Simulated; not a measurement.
# PbRe3, PBE: a self-consistent calculation at fixed positions

Program: an electronic-structure code (development build), plane waves with its own PAW datasets. The cell is a known structure type with other elements put in, at an estimated volume. It was generated, and needn't be a real material.

## Input

Lengths are in Å, energies in eV and positions fractional. Keys for the starting density, mixing and convergence are left out.

```yaml
crystal:
  lattice:
    - [4.013313, 0.0, 0.0]
    - [0.0, 4.013313, 0.0]
    - [0.0, 0.0, 4.013313]
  atoms:
    - { symbol: Pb, position: [0.0, 0.0, 0.0] }
    - { symbol: Re, position: [0.0, 0.5, 0.5] }
    - { symbol: Re, position: [0.5, 0.0, 0.5] }
    - { symbol: Re, position: [0.5, 0.5, 0.0] }
kpoints:
  mp_grid: { grid: [5, 5, 5], shift: [0.5, 0.5, 0.5] }
magnetization:
  spin_polarized: false
scf:
  occupations: { method: fermi_dirac }
  lower_state_search: "off"
hamiltonian:
  pseudopotentials: { kind: paw }
  xc: pbe
basis:
  ecutwfc: 420
```

## Result

- Free energy: -44505.7597 eV per cell, -11126.4399 eV per atom (its zero depends on the PAW datasets)
- Energy extrapolated to zero smearing: -44505.6373 eV per cell
- Valence electrons: 59
- k-points at the start of the run: 10
- Spin: not polarised

Electrons near each atom are the smooth valence density's integral over a sphere (radii in Å: Pb 1.40, Re 1.40). The spheres may overlap, only waves up to 11 Å⁻¹ are summed, and the values aren't ionic charges.

| Atom | Electrons |
|---|---|
| Pb 1 | 12.55 |
| Re 2 | 13.78 |
| Re 3 | 13.78 |
| Re 4 | 13.78 |

Long-wave Fourier components of the smooth valence density, as its integral over the cell times exp(-iG·r), in electrons:

| h k l | d, Å | Re | Im |
|---|---|---|---|
| 0 0 1 | 4.013 | -1.04 | 0.00 |
| 0 1 0 | 4.013 | -1.04 | 0.00 |
| 1 0 0 | 4.013 | -1.04 | 0.00 |
| 0 1 1 | 2.838 | -0.66 | 0.00 |
| 0 1 -1 | 2.838 | -0.66 | 0.00 |
| 1 0 1 | 2.838 | -0.66 | 0.00 |
| 1 0 -1 | 2.838 | -0.66 | 0.00 |
| 1 1 0 | 2.838 | -0.66 | 0.00 |
| 1 -1 0 | 2.838 | -0.66 | 0.00 |
| 1 1 1 | 2.317 | 22.9 | 0.00 |
| 1 1 -1 | 2.317 | 22.9 | 0.00 |
| 1 -1 1 | 2.317 | 22.9 | 0.00 |
| 1 -1 -1 | 2.317 | 22.9 | 0.00 |
| 0 0 2 | 2.007 | 17.9 | 0.00 |

This state isn't known to be the ground state.
